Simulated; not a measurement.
# DyCo2Si2, r2SCAN +U: a self-consistent calculation at fixed positions

Program: an electronic-structure code (development build), plane waves with its own PAW datasets. The cell is a known structure type with other elements put in, at an estimated volume. It was generated, and needn't be a real material.

## Input

Lengths are in Å, energies in eV and positions fractional. Keys for the starting density, mixing and convergence are left out.

```yaml
crystal:
  lattice:
    - [0.0, 3.93478835, 0.0]
    - [3.93478835, 0.0, 0.0]
    - [1.96739417, 1.96739417, -4.75022055]
  atoms:
    - { symbol: Dy, position: [0.0, 0.0, 0.0] }
    - { symbol: Co, position: [0.75, 0.25, 0.5] }
    - { symbol: Co, position: [0.25, 0.75, 0.5] }
    - { symbol: Si, position: [0.372, 0.372, 0.256] }
    - { symbol: Si, position: [0.628, 0.628, 0.744] }
kpoints:
  mp_grid: { grid: [5, 5, 4], shift: [0.0, 0.0, 0.5] }
magnetization:
  spin_polarized: false
scf:
  occupations: { method: gaussian, width: 0.1159 }
hamiltonian:
  pseudopotentials: { kind: paw }
  xc: r2scan
  hubbard:
    projectors: all-electron-ortho-atomic
    sites:
      - { species: Co, l: d, u_eff: 6.27 }
      - { species: Dy, l: f, u_eff: 5.46 }
basis:
  ecutwfc: 500
```

## Result

- Free energy: -22147.4387 eV per cell, -4429.4877 eV per atom (its zero depends on the PAW datasets)
- Energy extrapolated to zero smearing: -22147.4250 eV per cell
- Valence electrons: 62
- k-points at the start of the run: 50 (the crystal's symmetry wasn't imposed)
- Spin: not polarised

Electrons near each atom are the smooth valence density's integral over a sphere (radii in Å: Dy 1.40, Co 1.39, Si 1.40). The spheres may overlap, only waves up to 11 Å⁻¹ are summed, and the values aren't ionic charges.

| Atom | Electrons |
|---|---|
| Dy 1 | 17.96 |
| Co 2 | 17.21 |
| Co 3 | 17.21 |
| Si 4 | 3.81 |
| Si 5 | 3.81 |

Eigenvalues of the Hubbard occupation matrices (for one spin):

- Dy 1 4f: 0.00 0.00 0.82 0.99 0.99 1.00 1.00
- Co 2 3d: 0.48 0.86 0.89 0.89 0.92
- Co 3 3d: 0.48 0.86 0.89 0.89 0.92

Long-wave Fourier components of the smooth valence density, as its integral over the cell times exp(-iG·r), in electrons:

| h k l | d, Å | Re | Im |
|---|---|---|---|
| 0 0 1 | 4.750 | -14.1 | 0.00 |
| 0 1 0 | 3.635 | 12.0 | 0.00 |
| 1 0 0 | 3.635 | 12.0 | 0.00 |
| 0 1 1 | 3.635 | 12.0 | 0.00 |
| 1 0 1 | 3.635 | 12.0 | 0.00 |
| 1 1 1 | 2.782 | -10.8 | 0.00 |
| 1 -1 0 | 2.782 | -10.8 | 0.00 |
| 0 1 -1 | 2.467 | 11.6 | 0.00 |
| 1 0 -1 | 2.467 | 11.6 | 0.00 |
| 0 1 2 | 2.467 | 11.5 | 0.00 |
| 1 0 2 | 2.467 | 11.6 | 0.00 |
| 1 1 0 | 2.401 | 32.8 | 0.00 |
| 1 -1 1 | 2.401 | 32.7 | 0.00 |
| 1 -1 -1 | 2.401 | 32.7 | 0.00 |

This state isn't known to be the ground state.
